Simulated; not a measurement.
# Au2Lu, r2SCAN: a self-consistent calculation at fixed positions

Program: an electronic-structure code (development build), plane waves with its own PAW datasets. The cell is a crystal's, with a point defect. It was generated, and needn't be a real material.

## Input

Lengths are in Å, energies in eV and positions fractional. Keys for the starting density, mixing and convergence are left out.

```yaml
crystal:
  lattice:
    - [-0.06283, 3.394659, 3.419384]
    - [3.361899, -0.099245, 3.455798]
    - [3.295867, 3.365041, -0.033213]
  atoms:
    - { symbol: Au, position: [0.201477, 0.284814, 0.245293] }
    - { symbol: Au, position: [0.729585, 0.791215, 0.732784] }
    - { symbol: Lu, position: [0.493017, 0.488569, 0.561273] }
kpoints:
  mp_grid: { grid: [5, 5, 5], shift: [0.5, 0.0, 0.0] }
magnetization:
  spin_polarized: false
scf:
  occupations: { method: fermi_dirac }
  lower_state_search: "off"
hamiltonian:
  pseudopotentials: { kind: paw }
  xc: r2scan
basis:
  ecutwfc: 500
```

## Result

- Free energy: -41071.9450 eV per cell, -13690.6483 eV per atom (its zero depends on the PAW datasets)
- Energy extrapolated to zero smearing: -41071.9207 eV per cell
- Valence electrons: 63
- k-points at the start of the run: 63
- Spin: not polarised

Electrons near each atom are the smooth valence density's integral over a sphere (radii in Å: Au 1.40, Lu 1.40). The spheres may overlap, only waves up to 11 Å⁻¹ are summed, and the values aren't ionic charges.

| Atom | Electrons |
|---|---|
| Au 1 | 17.87 |
| Au 2 | 17.85 |
| Lu 3 | 22.83 |

Long-wave Fourier components of the smooth valence density, as its integral over the cell times exp(-iG·r), in electrons:

| h k l | d, Å | Re | Im |
|---|---|---|---|
| 0 1 0 | 4.020 | -19.0 | -1.54 |
| 1 0 0 | 3.964 | -17.1 | -0.32 |
| 0 0 1 | 3.916 | -19.1 | 7.22 |
| 1 1 1 | 3.866 | -20.6 | 5.05 |
| 1 1 0 | 3.454 | -7.76 | 2.74 |
| 1 0 1 | 3.427 | -7.64 | -13.6 |
| 0 1 1 | 3.358 | -8.01 | -1.27 |
| 0 1 -1 | 2.458 | 31.6 | 0.88 |
| 1 -1 0 | 2.446 | 32.0 | 7.90 |
| 2 1 1 | 2.408 | 32.2 | 1.46 |
| 1 2 1 | 2.408 | 32.7 | -6.45 |
| 1 0 -1 | 2.407 | 31.7 | 8.87 |
| 1 1 2 | 2.354 | 29.5 | -6.80 |
| 1 -1 1 | 2.098 | -11.7 | 5.59 |

This state isn't known to be the ground state.
